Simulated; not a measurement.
# Si2Fe2Dy, PBE +U: a self-consistent calculation at fixed positions

Program: an electronic-structure code (development build), plane waves with its own PAW datasets. The cell is a known structure type with other elements put in, then strained and with its atoms displaced. It was generated, and needn't be a real material.

## Input

Lengths are in Å, energies in eV and positions fractional. Keys for the starting density, mixing and convergence are left out.

```yaml
crystal:
  lattice:
    - [0.075545, 3.793764, 0.026901]
    - [3.739307, 0.075545, 0.117246]
    - [1.752624, 1.899137, -4.998599]
  atoms:
    - { symbol: Si, position: [0.291278, 0.359992, 0.257307] }
    - { symbol: Si, position: [0.606046, 0.717714, 0.746777] }
    - { symbol: Fe, position: [0.779887, 0.199107, 0.503774], spin: 4.0 }
    - { symbol: Fe, position: [0.275614, 0.761578, 0.509923], spin: -4.0 }
    - { symbol: Dy, position: [0.018589, 0.941067, 0.007387], spin: 5.0 }
kpoints:
  mp_grid: { grid: [5, 5, 4], shift: [0.5, 0.5, 0.5] }
magnetization:
  spin_polarized: true
scf:
  occupations: { method: cold, width: 0.0668 }
hamiltonian:
  pseudopotentials: { kind: paw }
  xc: pbe
  hubbard:
    projectors: all-electron-ortho-atomic
    sites:
      - { species: Dy, l: f, u_eff: 7.38 }
      - { species: Fe, l: d, u_eff: 5.97 }
basis:
  ecutwfc: 420
```

## Result

- Free energy: -20828.7349 eV per cell, -4165.7470 eV per atom (its zero depends on the PAW datasets)
- Energy extrapolated to zero smearing: -20828.7353 eV per cell
- Valence electrons: 60
- k-points at the start of the run: 50
- Spin: collinear
- Total spin moment of the cell: about 4.8 μB

Electrons near each atom are the smooth valence density's integral over a sphere (radii in Å: Si 1.40, Fe 1.40, Dy 1.40). The spheres may overlap, only waves up to 11 Å⁻¹ are summed, and the values aren't ionic charges. The spin moments are the program's own, from other spheres that don't overlap.

| Atom | Electrons | Spin moment, μB |
|---|---|---|
| Si 1 | 4.31 | -0.02 |
| Si 2 | 4.71 | -0.01 |
| Fe 3 | 16.57 | 2.06 |
| Fe 4 | 16.28 | -2.33 |
| Dy 5 | 18.04 | 5.01 |

Long-wave Fourier components of the smooth valence density, as its integral over the cell times exp(-iG·r), in electrons:

| h k l | d, Å | Re | Im |
|---|---|---|---|
| 0 0 1 | 5.063 | -11.8 | 0.47 |
| 0 1 0 | 3.574 | 16.6 | 6.07 |
| 1 0 0 | 3.565 | 12.6 | -2.32 |
| 1 0 1 | 3.536 | 11.4 | -3.21 |
| 0 1 1 | 3.434 | 5.02 | 4.74 |
| 1 1 1 | 2.714 | -8.37 | 4.45 |
| 1 -1 0 | 2.609 | -8.82 | 1.70 |
| 0 1 -1 | 2.583 | 7.73 | 3.53 |
| 1 0 -1 | 2.537 | 11.2 | -0.22 |
| 0 0 2 | 2.531 | 29.9 | -2.76 |
| 1 0 2 | 2.506 | 10.7 | -1.78 |
| 1 1 0 | 2.447 | 29.3 | 1.57 |
| 0 1 2 | 2.430 | 15.2 | 2.81 |
| 1 -1 1 | 2.352 | 26.5 | -11.6 |

This state isn't known to be the ground state. An open f shell has many self-consistent states, and a run often ends in a higher one.
